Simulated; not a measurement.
# H8N4Li4, a composed functional: a self-consistent calculation at fixed positions

Program: an electronic-structure code (development build), plane waves with its own PAW datasets. The cell is a known structure type with other elements put in, at an estimated volume, with no exact symmetry. It was generated, and needn't be a real material.

## Input

Lengths are in Å, energies in eV and positions fractional. Keys for the starting density, mixing and convergence are left out.

```yaml
crystal:
  lattice:
    - [-0.01473402, 5.01210078, 0.0136004]
    - [4.98304992, -0.01473402, 0.00320861]
    - [2.48088395, 2.48480502, -5.06986459]
  atoms:
    - { symbol: H, position: [0.504371, 0.511252, 0.753988] }
    - { symbol: H, position: [0.49827, 0.239867, 0.24938] }
    - { symbol: H, position: [0.753726, 0.700695, 0.772782] }
    - { symbol: H, position: [0.290108, 0.501451, 0.230547] }
    - { symbol: "N", position: [0.376558, 0.354895, 0.75958] }
    - { symbol: "N", position: [0.693758, 0.133202, 0.220197] }
    - { symbol: "N", position: [0.892793, 0.879326, 0.753942] }
    - { symbol: "N", position: [0.12629, 0.631273, 0.225669] }
    - { symbol: Li, position: [0.981874, 0.001011, 0.993131] }
    - { symbol: Li, position: [0.74811, 0.252731, 0.486489] }
    - { symbol: Li, position: [0.498907, 0.006453, 0.007599] }
    - { symbol: Li, position: [0.970815, 0.48693, 0.013514] }
    - { symbol: H, position: [0.310191, 0.419923, 0.613307] }
    - { symbol: H, position: [0.619712, 0.95535, 0.353688] }
    - { symbol: H, position: [0.070823, 0.952881, 0.623171] }
    - { symbol: H, position: [0.045958, 0.666591, 0.394636] }
kpoints:
  mp_grid: { grid: [4, 4, 4], shift: [0.0, 0.0, 0.0] }
magnetization:
  spin_polarized: false
scf:
  occupations: { method: tetrahedron }
  lower_state_search: "off"
hamiltonian:
  pseudopotentials: { kind: paw }
  xc: { exchange: r2scan, correlation: pbesol }
basis:
  ecutwfc: 500
```

## Result

- Free energy: -2502.2740 eV per cell, -156.3921 eV per atom (its zero depends on the PAW datasets)
- Valence electrons: 40
- k-points at the start of the run: 36
- Spin: not polarised

Electrons near each atom are the smooth valence density's integral over a sphere (radii in Å: H 0.66, N 1.02, Li 1.40). The spheres may overlap, only waves up to 11 Å⁻¹ are summed, and the values aren't ionic charges.

| Atom | Electrons |
|---|---|
| H 1 | 1.04 |
| H 2 | 0.85 |
| H 3 | 0.89 |
| H 4 | 0.92 |
| N 5 | 5.33 |
| N 6 | 5.45 |
| N 7 | 5.42 |
| N 8 | 5.24 |
| Li 9 | 3.51 |
| Li 10 | 3.09 |
| Li 11 | 3.07 |
| Li 12 | 3.51 |
| H 13 | 0.97 |
| H 14 | 1.29 |
| H 15 | 1.28 |
| H 16 | 0.93 |

Long-wave Fourier components of the smooth valence density, as its integral over the cell times exp(-iG·r), in electrons:

| h k l | d, Å | Re | Im |
|---|---|---|---|
| 0 0 1 | 5.078 | 4.84 | -0.28 |
| 1 0 0 | 4.504 | 3.14 | 2.98 |
| 1 0 1 | 4.485 | 2.88 | -1.70 |
| 0 1 0 | 4.476 | 1.57 | -2.40 |
| 0 1 1 | 4.471 | 1.50 | 1.60 |
| 1 -1 0 | 3.544 | -2.57 | 0.31 |
| 1 1 1 | 3.523 | -2.74 | -0.55 |
| 1 -1 -1 | 2.910 | -3.13 | -15.9 |
| 1 -1 1 | 2.902 | 1.37 | 16.3 |
| 1 1 0 | 2.901 | 1.96 | 15.5 |
| 1 1 2 | 2.888 | -0.38 | -15.0 |
| 1 0 -1 | 2.812 | 0.78 | -0.19 |
| 0 1 -1 | 2.802 | 2.30 | 0.88 |
| 0 1 2 | 2.799 | 1.90 | -1.38 |

This state isn't known to be the ground state.
